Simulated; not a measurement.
# P4V4Yb4C, a composed functional: a self-consistent calculation at fixed positions

Program: an electronic-structure code (development build), plane waves with its own PAW datasets. The cell is a crystal's, with a point defect. It was generated, and needn't be a real material.

## Input

Lengths are in Å, energies in eV and positions fractional. Keys for the starting density, mixing and convergence are left out.

```yaml
crystal:
  lattice:
    - [6.961563, 8.2e-05, 5.0e-06]
    - [4.4e-05, 3.730713, -6.4e-05]
    - [6.0e-06, -0.000144, 8.339347]
  atoms:
    - { symbol: P, position: [0.764059, 0.241047, 0.606858] }
    - { symbol: P, position: [0.731522, 0.72152, 0.125701] }
    - { symbol: P, position: [0.268234, 0.263223, 0.882948] }
    - { symbol: P, position: [0.239309, 0.743948, 0.39315] }
    - { symbol: V, position: [0.133901, 0.252168, 0.533597] }
    - { symbol: V, position: [0.374722, 0.733896, 0.047961] }
    - { symbol: V, position: [0.62801, 0.253608, 0.948284] }
    - { symbol: V, position: [0.871786, 0.746635, 0.450549] }
    - { symbol: Yb, position: [0.032468, 0.246336, 0.172914] }
    - { symbol: Yb, position: [0.461537, 0.753222, 0.675039] }
    - { symbol: Yb, position: [0.530228, 0.229219, 0.318815] }
    - { symbol: Yb, position: [0.959985, 0.723158, 0.83176] }
    - { symbol: C, position: [0.231246, 0.412748, 0.71811] }
kpoints:
  mp_grid: { grid: [3, 5, 2], shift: [0.5, 0.0, 0.0] }
magnetization:
  spin_polarized: false
scf:
  occupations: { method: fermi_dirac }
  lower_state_search: standard
hamiltonian:
  pseudopotentials: { kind: paw }
  xc: { exchange: r2scan, correlation: pbesol }
basis:
  ecutwfc: 500
```

## Result

- Free energy: -70258.9108 eV per cell, -5404.5316 eV per atom (its zero depends on the PAW datasets)
- Energy extrapolated to zero smearing: -70258.6106 eV per cell
- Valence electrons: 172
- k-points at the start of the run: 16
- Spin: not polarised

Electrons near each atom are the smooth valence density's integral over a sphere (radii in Å: P 1.39, V 1.40, Yb 1.40, C 1.06). The spheres may overlap, only waves up to 11 Å⁻¹ are summed, and the values aren't ionic charges.

| Atom | Electrons |
|---|---|
| P 1 | 4.82 |
| P 2 | 4.85 |
| P 3 | 5.92 |
| P 4 | 4.96 |
| V 5 | 12.92 |
| V 6 | 12.25 |
| V 7 | 12.20 |
| V 8 | 12.25 |
| Yb 9 | 22.14 |
| Yb 10 | 22.37 |
| Yb 11 | 22.17 |
| Yb 12 | 22.17 |
| C 13 | 4.64 |

Long-wave Fourier components of the smooth valence density, as its integral over the cell times exp(-iG·r), in electrons:

| h k l | d, Å | Re | Im |
|---|---|---|---|
| 0 0 1 | 8.339 | 0.30 | 1.90 |
| 1 0 0 | 6.962 | -0.49 | -3.86 |
| 1 0 1 | 5.344 | 9.53 | 1.92 |
| 1 0 -1 | 5.344 | 3.76 | 2.73 |
| 0 0 2 | 4.170 | -11.8 | 0.54 |
| 0 1 0 | 3.731 | -4.73 | -1.63 |
| 1 0 2 | 3.577 | -15.9 | 3.37 |
| 1 0 -2 | 3.577 | 21.8 | -0.51 |
| 2 0 0 | 3.481 | 50.5 | 2.71 |
| 0 1 -1 | 3.405 | 41.6 | 6.67 |
| 0 1 1 | 3.405 | -47.9 | -6.46 |
| 1 1 0 | 3.288 | -6.70 | 1.87 |
| 1 -1 0 | 3.288 | -2.61 | 2.87 |
| 2 0 1 | 3.212 | -13.7 | -4.13 |

This state isn't known to be the ground state.
